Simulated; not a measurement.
# Si4As4Sc, r2SCAN: a self-consistent calculation at fixed positions

Program: an electronic-structure code (development build), plane waves with its own PAW datasets. The cell is a crystal's, with a point defect. It was generated, and needn't be a real material.

## Input

Lengths are in Å, energies in eV and positions fractional. Keys for the starting density, mixing and convergence are left out.

```yaml
crystal:
  lattice:
    - [-2.683548, 5.365873, 2.673811]
    - [2.665524, -2.692643, 5.349012]
    - [2.672488, 2.681847, -0.00888]
  atoms:
    - { symbol: Si, position: [0.964513, 0.951766, 0.989279] }
    - { symbol: Si, position: [0.038937, 0.458357, 0.442661] }
    - { symbol: Si, position: [0.482773, 0.695112, 0.815804] }
    - { symbol: Si, position: [0.453951, 0.278758, 0.303428] }
    - { symbol: As, position: [0.128114, 0.143457, 0.410788] }
    - { symbol: As, position: [0.108699, 0.723139, 0.848418] }
    - { symbol: As, position: [0.663282, 0.921316, 0.193324] }
    - { symbol: As, position: [0.608667, 0.44481, 0.693857] }
    - { symbol: Sc, position: [0.588072, 0.097105, 0.724797] }
kpoints:
  mp_grid: { grid: [3, 3, 5], shift: [0.0, 0.5, 0.0] }
magnetization:
  spin_polarized: false
scf:
  occupations: { method: methfessel_paxton, width: 0.1674 }
  lower_state_search: "off"
hamiltonian:
  pseudopotentials: { kind: paw }
  xc: r2scan
basis:
  ecutwfc: 500
```

## Result

- Free energy: -24142.9303 eV per cell, -2682.5478 eV per atom (its zero depends on the PAW datasets)
- Energy extrapolated to zero smearing: -24142.9289 eV per cell
- Valence electrons: 87
- k-points at the start of the run: 23
- Spin: not polarised

Electrons near each atom are the smooth valence density's integral over a sphere (radii in Å: Si 1.40, As 1.40, Sc 1.40). The spheres may overlap, only waves up to 11 Å⁻¹ are summed, and the values aren't ionic charges.

| Atom | Electrons |
|---|---|
| Si 1 | 5.06 |
| Si 2 | 3.35 |
| Si 3 | 3.99 |
| Si 4 | 4.14 |
| As 5 | 14.70 |
| As 6 | 14.68 |
| As 7 | 15.09 |
| As 8 | 14.99 |
| Sc 9 | 10.55 |

Long-wave Fourier components of the smooth valence density, as its integral over the cell times exp(-iG·r), in electrons:

| h k l | d, Å | Re | Im |
|---|---|---|---|
| 0 1 0 | 6.453 | 11.6 | -0.92 |
| 1 0 0 | 6.190 | -5.74 | 5.57 |
| 1 -1 0 | 4.919 | 2.29 | -4.69 |
| 1 1 0 | 4.121 | 2.39 | 9.39 |
| 1 0 1 | 3.621 | 0.08 | -2.52 |
| 0 0 1 | 3.620 | -3.80 | 9.88 |
| 1 -1 1 | 3.237 | 10.8 | -10.7 |
| 0 2 0 | 3.227 | 3.77 | -3.51 |
| 0 1 1 | 3.221 | -1.93 | 1.15 |
| 0 1 -1 | 3.098 | 4.52 | 34.5 |
| 2 0 0 | 3.095 | 6.25 | -44.7 |
| 1 -2 0 | 3.092 | 1.31 | 31.6 |
| 1 1 1 | 3.084 | -8.13 | 36.5 |
| 2 -1 0 | 3.004 | -4.25 | -5.13 |

This state isn't known to be the ground state.
